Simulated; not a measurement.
# O8Se2Sm4, r2SCAN: a self-consistent calculation at fixed positions

Program: an electronic-structure code (development build), plane waves with its own PAW datasets. The cell is a known structure type with other elements put in, at an estimated volume. It was generated, and needn't be a real material.

## Input

Lengths are in Å, energies in eV and positions fractional. Keys for the starting density, mixing and convergence are left out.

```yaml
crystal:
  lattice:
    - [-3.243345, 5.567017, 0.0]
    - [3.243345, 0.0, 6.965656]
    - [3.243345, 5.567017, 0.0]
  atoms:
    - { symbol: O, position: [0.8047, 0.1066, 0.2561] }
    - { symbol: O, position: [0.3019, 0.1066, 0.1373] }
    - { symbol: O, position: [0.1373, 0.3934, 0.3019] }
    - { symbol: O, position: [0.2561, 0.3934, 0.8047] }
    - { symbol: O, position: [0.1953, 0.8934, 0.7439] }
    - { symbol: O, position: [0.6981, 0.8934, 0.8627] }
    - { symbol: O, position: [0.8627, 0.6066, 0.6981] }
    - { symbol: O, position: [0.7439, 0.6066, 0.1953] }
    - { symbol: Se, position: [0.125, 0.25, 0.125] }
    - { symbol: Se, position: [0.875, 0.75, 0.875] }
    - { symbol: Sm, position: [0.4475, 0.25, 0.4475] }
    - { symbol: Sm, position: [0.8025, 0.25, 0.8025] }
    - { symbol: Sm, position: [0.5525, 0.75, 0.5525] }
    - { symbol: Sm, position: [0.1975, 0.75, 0.1975] }
kpoints:
  mp_grid: { grid: [4, 3, 4], shift: [0.5, 0.5, 0.5] }
magnetization:
  spin_polarized: false
scf:
  occupations: { method: fermi_dirac }
  lower_state_search: standard
hamiltonian:
  pseudopotentials: { kind: paw }
  xc: r2scan
basis:
  ecutwfc: 500
```

## Result

- Free energy: -48518.2528 eV per cell, -3465.5895 eV per atom (its zero depends on the PAW datasets)
- Energy extrapolated to zero smearing: -48518.1400 eV per cell
- Valence electrons: 144
- k-points at the start of the run: 24 (the crystal's symmetry wasn't imposed)
- Spin: not polarised

Electrons near each atom are the smooth valence density's integral over a sphere (radii in Å: O 0.95, Se 1.40, Sm 1.40). The spheres may overlap, only waves up to 11 Å⁻¹ are summed, and the values aren't ionic charges.

| Atom | Electrons |
|---|---|
| O 1 | 5.74 |
| O 2 | 5.74 |
| O 3 | 5.74 |
| O 4 | 5.74 |
| O 5 | 5.74 |
| O 6 | 5.74 |
| O 7 | 5.74 |
| O 8 | 5.74 |
| Se 9 | 16.92 |
| Se 10 | 16.92 |
| Sm 11 | 13.67 |
| Sm 12 | 13.67 |
| Sm 13 | 13.67 |
| Sm 14 | 13.67 |

Long-wave Fourier components of the smooth valence density, as its integral over the cell times exp(-iG·r), in electrons:

| h k l | d, Å | Re | Im |
|---|---|---|---|
| 0 0 1 | 5.200 | 10.5 | 0.01 |
| 1 0 0 | 5.200 | 10.5 | -0.01 |
| 1 -1 0 | 5.200 | 10.5 | -0.01 |
| 0 1 1 | 5.200 | -10.5 | -0.01 |
| 1 1 1 | 4.349 | -7.16 | 0.00 |
| 1 -1 1 | 4.349 | 7.16 | 0.00 |
| 0 1 -1 | 3.576 | 19.6 | -0.01 |
| 0 2 1 | 3.576 | -19.6 | -0.01 |
| 1 1 0 | 3.576 | -19.6 | 0.01 |
| 1 -2 0 | 3.576 | -19.6 | 0.01 |
| 0 2 0 | 3.483 | -53.6 | 0.00 |
| 1 0 2 | 3.139 | -47.2 | 0.00 |
| 1 1 2 | 3.139 | -47.2 | 0.00 |
| 2 0 1 | 3.139 | -47.2 | 0.00 |

This state isn't known to be the ground state.
